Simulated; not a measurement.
# Sb2Mg2Ba, r2SCAN: a self-consistent calculation at fixed positions

Program: an electronic-structure code (development build), plane waves with its own PAW datasets. The cell is a known structure type with other elements put in, then strained and with its atoms displaced. It was generated, and needn't be a real material.

## Input

Lengths are in Å, energies in eV and positions fractional. Keys for the starting density, mixing and convergence are left out.

```yaml
crystal:
  lattice:
    - [2.362977, 4.286336, -0.094746]
    - [-2.400363, 4.307921, -0.053105]
    - [-0.07043, -0.144377, 7.890789]
  atoms:
    - { symbol: Sb, position: [0.310782, 0.345814, 0.299225] }
    - { symbol: Sb, position: [0.692859, 0.669103, 0.730709] }
    - { symbol: Mg, position: [0.418432, 0.291715, 0.650102] }
    - { symbol: Mg, position: [0.641223, 0.609932, 0.371576] }
    - { symbol: Ba, position: [0.988488, 0.987984, 0.997836] }
kpoints:
  mp_grid: { grid: [4, 4, 3], shift: [0.0, 0.5, 0.5] }
magnetization:
  spin_polarized: false
scf:
  occupations: { method: cold, width: 0.0158 }
  lower_state_search: "off"
hamiltonian:
  pseudopotentials: { kind: paw }
  xc: r2scan
basis:
  ecutwfc: 500
```

## Result

- Free energy: -22819.6639 eV per cell, -4563.9328 eV per atom (its zero depends on the PAW datasets)
- Energy extrapolated to zero smearing: -22819.6639 eV per cell
- Valence electrons: 60
- k-points at the start of the run: 24
- Spin: not polarised

Electrons near each atom are the smooth valence density's integral over a sphere (radii in Å: Sb 1.40, Mg 1.40, Ba 1.40). The spheres may overlap, only waves up to 11 Å⁻¹ are summed, and the values aren't ionic charges.

| Atom | Electrons |
|---|---|
| Sb 1 | 13.30 |
| Sb 2 | 13.31 |
| Mg 3 | 8.91 |
| Mg 4 | 8.91 |
| Ba 5 | 7.34 |

Long-wave Fourier components of the smooth valence density, as its integral over the cell times exp(-iG·r), in electrons:

| h k l | d, Å | Re | Im |
|---|---|---|---|
| 0 0 1 | 7.886 | -9.51 | 1.45 |
| 1 1 0 | 4.295 | -10.3 | 1.40 |
| 0 1 0 | 4.182 | -14.7 | -1.63 |
| 1 0 0 | 4.149 | -14.8 | 2.74 |
| 0 0 2 | 3.943 | -17.2 | 4.24 |
| 1 1 -1 | 3.829 | 3.66 | 2.62 |
| 1 0 -1 | 3.722 | 25.4 | 2.01 |
| 1 1 1 | 3.717 | 13.2 | -2.76 |
| 0 1 -1 | 3.697 | 20.2 | -0.47 |
| 0 1 1 | 3.692 | 4.55 | 6.15 |
| 1 0 1 | 3.623 | 1.93 | -1.56 |
| 1 1 -2 | 2.958 | 5.71 | -1.02 |
| 1 0 -2 | 2.906 | 12.9 | -0.63 |
| 0 1 -2 | 2.871 | 16.8 | 5.97 |

This state isn't known to be the ground state.
